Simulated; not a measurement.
# PdRb2Cl6, PBE: a self-consistent calculation at fixed positions

Program: an electronic-structure code (development build), plane waves with its own PAW datasets. The cell is strained, with displaced atoms. It was generated, and needn't be a real material.

## Input

Lengths are in Å, energies in eV and positions fractional. Keys for the starting density, mixing and convergence are left out.

```yaml
crystal:
  lattice:
    - [0.010238, 5.079304, 5.061616]
    - [5.035895, 0.010738, 5.061117]
    - [5.036008, 5.078918, 0.010624]
  atoms:
    - { symbol: Pd, position: [0.017844, 0.994911, 0.970339] }
    - { symbol: Rb, position: [0.242425, 0.26746, 0.261975] }
    - { symbol: Rb, position: [0.735799, 0.750556, 0.779946] }
    - { symbol: Cl, position: [0.746845, 0.238893, 0.245961] }
    - { symbol: Cl, position: [0.246967, 0.747085, 0.235984] }
    - { symbol: Cl, position: [0.253803, 0.778591, 0.752057] }
    - { symbol: Cl, position: [0.757905, 0.252646, 0.750152] }
    - { symbol: Cl, position: [0.207241, 0.242778, 0.803827] }
    - { symbol: Cl, position: [0.77805, 0.771227, 0.227483] }
kpoints:
  mp_grid: { grid: [3, 3, 3], shift: [0.5, 0.5, 0.5] }
magnetization:
  spin_polarized: false
scf:
  occupations: { method: fermi_dirac }
  lower_state_search: "off"
hamiltonian:
  pseudopotentials: { kind: paw }
  xc: pbe
basis:
  ecutwfc: 420
```

## Result

- Free energy: -19994.5049 eV per cell, -2221.6117 eV per atom (its zero depends on the PAW datasets)
- Energy extrapolated to zero smearing: -19994.4973 eV per cell
- Valence electrons: 78
- k-points at the start of the run: 14
- Spin: not polarised

Electrons near each atom are the smooth valence density's integral over a sphere (radii in Å: Pd 1.40, Rb 1.40, Cl 1.28). The spheres may overlap, only waves up to 11 Å⁻¹ are summed, and the values aren't ionic charges.

| Atom | Electrons |
|---|---|
| Pd 1 | 17.38 |
| Rb 2 | 7.44 |
| Rb 3 | 7.44 |
| Cl 4 | 6.11 |
| Cl 5 | 6.11 |
| Cl 6 | 6.27 |
| Cl 7 | 6.13 |
| Cl 8 | 6.23 |
| Cl 9 | 6.19 |

Long-wave Fourier components of the smooth valence density, as the integral over the cell of the density times exp(-iG·r), in electrons:

| h k l | d, Å | Re | Im |
|---|---|---|---|
| 1 1 1 | 5.847 | 19.8 | 1.41 |
| 1 0 0 | 5.832 | 18.0 | -1.58 |
| 0 0 1 | 5.831 | 19.7 | 2.44 |
| 0 1 0 | 5.831 | 17.2 | 0.37 |
| 1 0 1 | 5.074 | 13.0 | 1.11 |
| 1 1 0 | 5.056 | 13.3 | -2.16 |
| 0 1 1 | 5.031 | 12.7 | 5.21 |
| 2 1 1 | 3.585 | 14.5 | -0.73 |
| 0 1 -1 | 3.578 | 14.4 | -1.82 |
| 1 1 2 | 3.576 | 13.4 | -0.64 |
| 1 2 1 | 3.570 | 14.4 | 2.34 |
| 1 -1 0 | 3.569 | 13.9 | -0.17 |
| 1 0 -1 | 3.563 | 14.3 | -3.33 |
| 2 1 2 | 3.060 | 12.2 | 1.84 |

This state isn't known to be the ground state.
